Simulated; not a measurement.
# Cs2Co2Cl6, PBE: a self-consistent calculation at fixed positions

Program: an electronic-structure code (development build), plane waves with its own PAW datasets. The cell is a slab in vacuum. It was generated, and needn't be a real material.

## Input

Lengths are in Å, energies in eV and positions fractional. Keys for the starting density, mixing and convergence are left out.

```yaml
crystal:
  lattice:
    - [6.012765, 0.0, 0.0]
    - [0.002308, -7.046273, 0.0]
    - [0.0, 0.0, 22.5124101]
  atoms:
    - { symbol: Cs, position: [0.729104, 0.509028, 0.45733969] }
    - { symbol: Cs, position: [0.226329, 0.959995, 0.56620845] }
    - { symbol: Co, position: [0.994776, 0.97699, 0.37756953], spin: 3.0 }
    - { symbol: Co, position: [0.487848, 0.980189, 0.39530977], spin: 3.0 }
    - { symbol: Cl, position: [0.256462, 0.74373, 0.42575973] }
    - { symbol: Cl, position: [0.758063, 0.006006, 0.47479149] }
    - { symbol: Cl, position: [0.238019, 0.129389, 0.40989584] }
    - { symbol: Cl, position: [0.700767, 0.714732, 0.62243048] }
    - { symbol: Cl, position: [0.19645, 0.487434, 0.56666996] }
    - { symbol: Cl, position: [0.739489, 0.248773, 0.61699035] }
kpoints:
  mp_grid: { grid: [3, 3, 1], shift: [0.0, 0.5, 0.0] }
magnetization:
  spin_polarized: true
scf:
  occupations: { method: fermi_dirac }
hamiltonian:
  pseudopotentials: { kind: paw }
  xc: pbe
efield:
  axis: 3
  dipole_correction: true
basis:
  ecutwfc: 420
```

## Result

- Free energy: -28073.6948 eV per cell, -2807.3695 eV per atom (its zero depends on the PAW datasets)
- Energy extrapolated to zero smearing: -28073.5493 eV per cell
- Valence electrons: 94
- k-points at the start of the run: 5
- Spin: collinear
- Total spin moment of the cell: about -1.4 μB

Electrons near each atom are the smooth valence density's integral over a sphere (radii in Å: Cs 1.40, Co 1.39, Cl 1.28). The spheres may overlap, only waves up to 11 Å⁻¹ are summed, and the values aren't ionic charges. The spin moments are the program's own, from other spheres that don't overlap.

| Atom | Electrons | Spin moment, μB |
|---|---|---|
| Cs 1 | 6.68 | 0.00 |
| Cs 2 | 6.68 | 0.00 |
| Co 3 | 16.54 | 1.61 |
| Co 4 | 16.97 | -1.51 |
| Cl 5 | 6.25 | -0.02 |
| Cl 6 | 6.16 | -0.01 |
| Cl 7 | 6.89 | -0.01 |
| Cl 8 | 5.97 | -0.54 |
| Cl 9 | 6.04 | -0.35 |
| Cl 10 | 5.95 | -0.57 |

Long-wave Fourier components of the smooth valence density, as its integral over the cell times exp(-iG·r), in electrons:

| h k l | d, Å | Re | Im |
|---|---|---|---|
| 0 0 1 | 22.512 | -77.3 | -16.3 |
| 0 0 2 | 11.256 | 35.7 | 25.6 |
| 0 0 3 | 7.504 | 9.78 | -24.4 |
| 0 1 0 | 7.046 | 33.8 | 7.23 |
| 0 1 1 | 6.725 | -23.1 | -28.4 |
| 0 1 -1 | 6.725 | -28.5 | 16.6 |
| 1 0 0 | 6.013 | 0.39 | -0.69 |
| 0 1 2 | 5.973 | 1.88 | 36.1 |
| 0 1 -2 | 5.973 | 10.6 | -30.5 |
| 1 0 1 | 5.809 | -6.26 | -0.14 |
| 1 0 -1 | 5.809 | 7.01 | 2.99 |
| 0 0 4 | 5.628 | -39.0 | 13.8 |
| 1 0 2 | 5.303 | 6.27 | -2.05 |
| 1 0 -2 | 5.303 | -10.0 | -2.86 |

This state isn't known to be the ground state.
